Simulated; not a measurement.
# Mg4, a composed functional: a self-consistent calculation at fixed positions

Program: an electronic-structure code (development build), plane waves with its own PAW datasets. The cell is a slab in vacuum. It was generated, and needn't be a real material.

## Input

Lengths are in Å, energies in eV and positions fractional. Keys for the starting density, mixing and convergence are left out.

```yaml
crystal:
  lattice:
    - [3.320732, 0.0, 0.0]
    - [1.657691, 2.837739, 0.0]
    - [0.0, 0.0, 25.15536224]
  atoms:
    - { symbol: Mg, position: [0.341375, 0.347875, 0.44411152] }
    - { symbol: Mg, position: [0.350623, 0.331791, 0.66209988] }
    - { symbol: Mg, position: [0.649219, 0.669878, 0.33790012] }
    - { symbol: Mg, position: [0.695444, 0.649883, 0.55573001] }
kpoints:
  mp_grid: { grid: [6, 6, 1], shift: [0.0, 0.5, 0.0] }
magnetization:
  spin_polarized: false
scf:
  occupations: { method: cold, width: 0.012 }
  lower_state_search: "off"
hamiltonian:
  pseudopotentials: { kind: paw }
  xc: { exchange: { b88: 0.88, pbe: 0.12 }, correlation: pbe }
efield:
  axis: 3
  dipole_correction: true
  amplitude: 0.169
basis:
  ecutwfc: 420
```

## Result

- Free energy: -7702.2993 eV per cell, -1925.5748 eV per atom (its zero depends on the PAW datasets)
- Energy extrapolated to zero smearing: -7702.2992 eV per cell
- Valence electrons: 40
- k-points at the start of the run: 18
- Spin: not polarised

Electrons near each atom are the smooth valence density's integral over a sphere (radii in Å: Mg 1.40). The spheres may overlap, only waves up to 11 Å⁻¹ are summed, and the values aren't ionic charges.

| Atom | Electrons |
|---|---|
| Mg 1 | 8.78 |
| Mg 2 | 8.74 |
| Mg 3 | 8.74 |
| Mg 4 | 8.78 |

Long-wave Fourier components of the smooth valence density, as its integral over the cell times exp(-iG·r), in electrons:

| h k l | d, Å | Re | Im |
|---|---|---|---|
| 0 0 1 | 25.155 | -29.1 | -0.03 |
| 0 0 2 | 12.578 | 6.13 | 0.02 |
| 0 0 3 | 8.385 | 9.37 | 0.00 |
| 0 0 4 | 6.289 | -7.74 | 0.00 |
| 0 0 5 | 5.031 | -3.13 | 0.00 |
| 0 0 6 | 4.193 | 7.68 | -0.02 |
| 0 0 7 | 3.594 | 1.60 | 0.05 |
| 0 0 8 | 3.144 | -17.8 | -0.06 |
| 1 0 0 | 2.867 | -14.2 | 0.70 |
| 1 1 0 | 2.865 | -12.2 | 0.73 |
| 1 0 1 | 2.849 | 15.1 | -0.16 |
| 1 0 -1 | 2.849 | 4.80 | -1.16 |
| 1 1 1 | 2.847 | 2.64 | -1.07 |
| 1 1 -1 | 2.847 | 15.5 | -0.27 |

This state isn't known to be the ground state.
